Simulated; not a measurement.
# Fe2Li2As2, r2SCAN: a self-consistent calculation at fixed positions

Program: an electronic-structure code (development build), plane waves with its own PAW datasets. The cell is strained, with displaced atoms. It was generated, and needn't be a real material.

## Input

Lengths are in Å, energies in eV and positions fractional. Keys for the starting density, mixing and convergence are left out.

```yaml
crystal:
  lattice:
    - [3.734099, 0.012835, -0.022782]
    - [0.012835, 3.655507, 0.06503]
    - [-0.038306, 0.109342, 6.275047]
  atoms:
    - { symbol: Fe, position: [0.042405, 0.000298, 0.981007] }
    - { symbol: Fe, position: [0.453864, 0.473516, 0.01773] }
    - { symbol: Li, position: [0.506483, 0.899975, 0.810451] }
    - { symbol: Li, position: [0.949437, 0.476448, 0.246673] }
    - { symbol: As, position: [0.501813, 0.028571, 0.262148] }
    - { symbol: As, position: [0.071968, 0.429638, 0.759706] }
kpoints:
  mp_grid: { grid: [5, 5, 3], shift: [0.5, 0.0, 0.0] }
magnetization:
  spin_polarized: false
scf:
  occupations: { method: fermi_dirac }
  lower_state_search: "off"
hamiltonian:
  pseudopotentials: { kind: paw }
  xc: r2scan
basis:
  ecutwfc: 500
```

## Result

- Free energy: -19109.2368 eV per cell, -3184.8728 eV per atom (its zero depends on the PAW datasets)
- Energy extrapolated to zero smearing: -19109.1661 eV per cell
- Valence electrons: 68
- k-points at the start of the run: 38
- Spin: not polarised

Electrons near each atom are the smooth valence density's integral over a sphere (radii in Å: Fe 1.40, Li 1.40, As 1.40). The spheres may overlap, only waves up to 11 Å⁻¹ are summed, and the values aren't ionic charges.

| Atom | Electrons |
|---|---|
| Fe 1 | 16.46 |
| Fe 2 | 16.51 |
| Li 3 | 3.99 |
| Li 4 | 3.32 |
| As 5 | 14.33 |
| As 6 | 14.66 |

Long-wave Fourier components of the smooth valence density, as its integral over the cell times exp(-iG·r), in electrons:

| h k l | d, Å | Re | Im |
|---|---|---|---|
| 0 0 1 | 6.272 | 30.1 | -0.05 |
| 1 0 0 | 3.734 | -1.19 | -11.2 |
| 0 1 0 | 3.654 | 0.70 | -8.07 |
| 1 0 -1 | 3.226 | -4.54 | -25.8 |
| 0 1 1 | 3.207 | 0.35 | -15.4 |
| 1 0 1 | 3.191 | 6.00 | 12.1 |
| 0 0 2 | 3.136 | -0.86 | 4.30 |
| 0 1 -1 | 3.110 | -1.67 | 11.7 |
| 1 1 0 | 2.621 | -1.40 | 1.94 |
| 1 -1 0 | 2.602 | 2.88 | 4.91 |
| 1 1 1 | 2.433 | 20.4 | 1.44 |
| 1 -1 -1 | 2.433 | 28.1 | -4.02 |
| 0 1 2 | 2.422 | -0.24 | 9.00 |
| 1 0 -2 | 2.416 | -0.04 | -5.05 |

This state isn't known to be the ground state.
